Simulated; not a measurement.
# Mo2C3Er2, PBE +U: a self-consistent calculation at fixed positions

Program: an electronic-structure code (development build), plane waves with its own PAW datasets. The cell matches entry 1521829 of the Crystallography Open Database, at 1.039 times its volume per atom.

## Input

Lengths are in Å, energies in eV and positions fractional. Keys for the starting density, mixing and convergence are left out.

```yaml
crystal:
  lattice:
    - [5.85315739, 1.67548466, 0.0]
    - [5.85315739, -1.67548466, 0.0]
    - [2.07196404, 0.0, -5.31978532]
  atoms:
    - { symbol: Mo, position: [0.1516, 0.1516, 0.6722], spin: 2.0 }
    - { symbol: Mo, position: [0.8484, 0.8484, 0.3278], spin: 2.0 }
    - { symbol: C, position: [0.0, 0.0, 0.0], spin: 0.0 }
    - { symbol: Er, position: [0.3896, 0.3896, 0.8278], spin: 3.0 }
    - { symbol: Er, position: [0.6104, 0.6104, 0.1722], spin: 3.0 }
    - { symbol: C, position: [0.7511, 0.7511, 0.7382], spin: 0.0 }
    - { symbol: C, position: [0.2489, 0.2489, 0.2618], spin: 0.0 }
kpoints:
  mp_grid: { grid: [6, 6, 4], shift: [0.5, 0.5, 0.5] }
magnetization:
  spin_polarized: true
scf:
  occupations: { method: cold, width: 0.0187 }
hamiltonian:
  pseudopotentials: { kind: paw }
  xc: pbe
  hubbard:
    projectors: all-electron-ortho-atomic
    sites: [{ species: Er, l: f, u_eff: 3.79 }]
basis:
  ecutwfc: 420
```

## Result

- Free energy: -34840.3812 eV per cell, -4977.1973 eV per atom (its zero depends on the PAW datasets)
- Energy extrapolated to zero smearing: -34840.3811 eV per cell
- Valence electrons: 84
- k-points at the start of the run: 72 (the crystal's symmetry wasn't imposed)
- Spin: collinear
- Total spin moment of the cell: about 5.9 μB

Electrons near each atom are the smooth valence density's integral over a sphere (radii in Å: Mo 1.40, C 1.06, Er 1.40). The spheres may overlap, only waves up to 11 Å⁻¹ are summed, and the values aren't ionic charges. The spin moments are the program's own, from other spheres that don't overlap.

| Atom | Electrons | Spin moment, μB |
|---|---|---|
| Mo 1 | 12.89 | -0.02 |
| Mo 2 | 12.89 | -0.02 |
| C 3 | 3.87 | -0.01 |
| Er 4 | 19.99 | 2.96 |
| Er 5 | 19.99 | 2.96 |
| C 6 | 3.85 | -0.01 |
| C 7 | 3.85 | -0.01 |

Long-wave Fourier components of the smooth valence density, as its integral over the cell times exp(-iG·r), in electrons:

| h k l | d, Å | Re | Im |
|---|---|---|---|
| 1 1 0 | 5.454 | -4.08 | 0.00 |
| 0 0 1 | 5.320 | 9.94 | 0.00 |
| 1 1 1 | 4.771 | -3.30 | 0.00 |
| 1 1 -1 | 3.262 | 20.6 | 0.00 |
| 0 1 0 | 3.203 | -10.9 | 0.00 |
| 1 0 0 | 3.203 | -10.9 | 0.00 |
| 2 2 1 | 2.889 | -21.7 | 0.00 |
| 0 1 1 | 2.883 | 9.98 | 0.00 |
| 1 0 1 | 2.883 | 9.99 | 0.00 |
| 1 1 2 | 2.829 | -27.2 | 0.00 |
| 2 2 0 | 2.727 | -29.5 | 0.00 |
| 0 0 2 | 2.660 | -24.2 | 0.00 |
| 0 1 -1 | 2.623 | -31.2 | 0.00 |
| 1 0 -1 | 2.623 | -31.2 | 0.00 |

This state isn't known to be the ground state. An open f shell has many self-consistent states, and a run often ends in a higher one.
